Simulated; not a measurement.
# Sc2O4Cu2, PBE: a self-consistent calculation at fixed positions

Program: an electronic-structure code (development build), plane waves with its own PAW datasets. The cell matches entry 1531592 of the Crystallography Open Database, at 1.031 times its volume per atom.

## Input

Lengths are in Å, energies in eV and positions fractional. Keys for the starting density, mixing and convergence are left out.

```yaml
crystal:
  lattice:
    - [1.634724, 2.831424, 0.0]
    - [-1.634724, 2.831424, 0.0]
    - [0.0, 0.0, 11.483123]
  atoms:
    - { symbol: Sc, position: [0.0, 0.0, 0.0] }
    - { symbol: Sc, position: [0.0, 0.0, 0.5] }
    - { symbol: O, position: [0.3333, 0.3334, 0.0894] }
    - { symbol: O, position: [0.6666, 0.6667, 0.5894] }
    - { symbol: O, position: [0.3333, 0.3334, 0.4106] }
    - { symbol: O, position: [0.6667, 0.6667, 0.9106] }
    - { symbol: Cu, position: [0.3333, 0.3334, 0.25] }
    - { symbol: Cu, position: [0.6666, 0.6667, 0.75] }
kpoints:
  mp_grid: { grid: [6, 6, 2], shift: [0.0, 0.0, 0.5] }
magnetization:
  spin_polarized: false
scf:
  occupations: { method: cold, width: 0.0114 }
  lower_state_search: "off"
hamiltonian:
  pseudopotentials: { kind: paw }
  xc: pbe
basis:
  ecutwfc: 420
```

## Result

- Free energy: -19800.7534 eV per cell, -2475.0942 eV per atom (its zero depends on the PAW datasets)
- Energy extrapolated to zero smearing: -19800.7534 eV per cell
- Valence electrons: 84
- k-points at the start of the run: 36
- Spin: not polarised

Electrons near each atom are the smooth valence density's integral over a sphere (radii in Å: Sc 1.40, O 0.95, Cu 1.40). The spheres may overlap, only waves up to 11 Å⁻¹ are summed, and the values aren't ionic charges.

| Atom | Electrons |
|---|---|
| Sc 1 | 9.85 |
| Sc 2 | 9.85 |
| O 3 | 5.75 |
| O 4 | 5.75 |
| O 5 | 5.75 |
| O 6 | 5.75 |
| Cu 7 | 18.93 |
| Cu 8 | 18.93 |

Long-wave Fourier components of the smooth valence density, as its integral over the cell times exp(-iG·r), in electrons:

| h k l | d, Å | Re | Im |
|---|---|---|---|
| 0 0 2 | 5.742 | -7.10 | 0.00 |
| 0 0 4 | 2.871 | 29.9 | 0.00 |
| 0 1 0 | 2.831 | -10.9 | 0.01 |
| 1 0 0 | 2.831 | -10.9 | -0.01 |
| 1 1 0 | 2.831 | -10.9 | 0.00 |
| 0 1 1 | 2.749 | -31.9 | 0.01 |
| 0 1 -1 | 2.749 | 31.9 | -0.01 |
| 1 0 1 | 2.749 | -31.9 | -0.01 |
| 1 0 -1 | 2.749 | 31.9 | 0.01 |
| 1 1 1 | 2.749 | 31.9 | 0.00 |
| 1 1 -1 | 2.749 | -31.9 | 0.00 |
| 0 1 2 | 2.539 | 20.7 | 0.00 |
| 0 1 -2 | 2.539 | 20.7 | 0.00 |
| 1 0 2 | 2.539 | 20.7 | 0.01 |

This state isn't known to be the ground state.
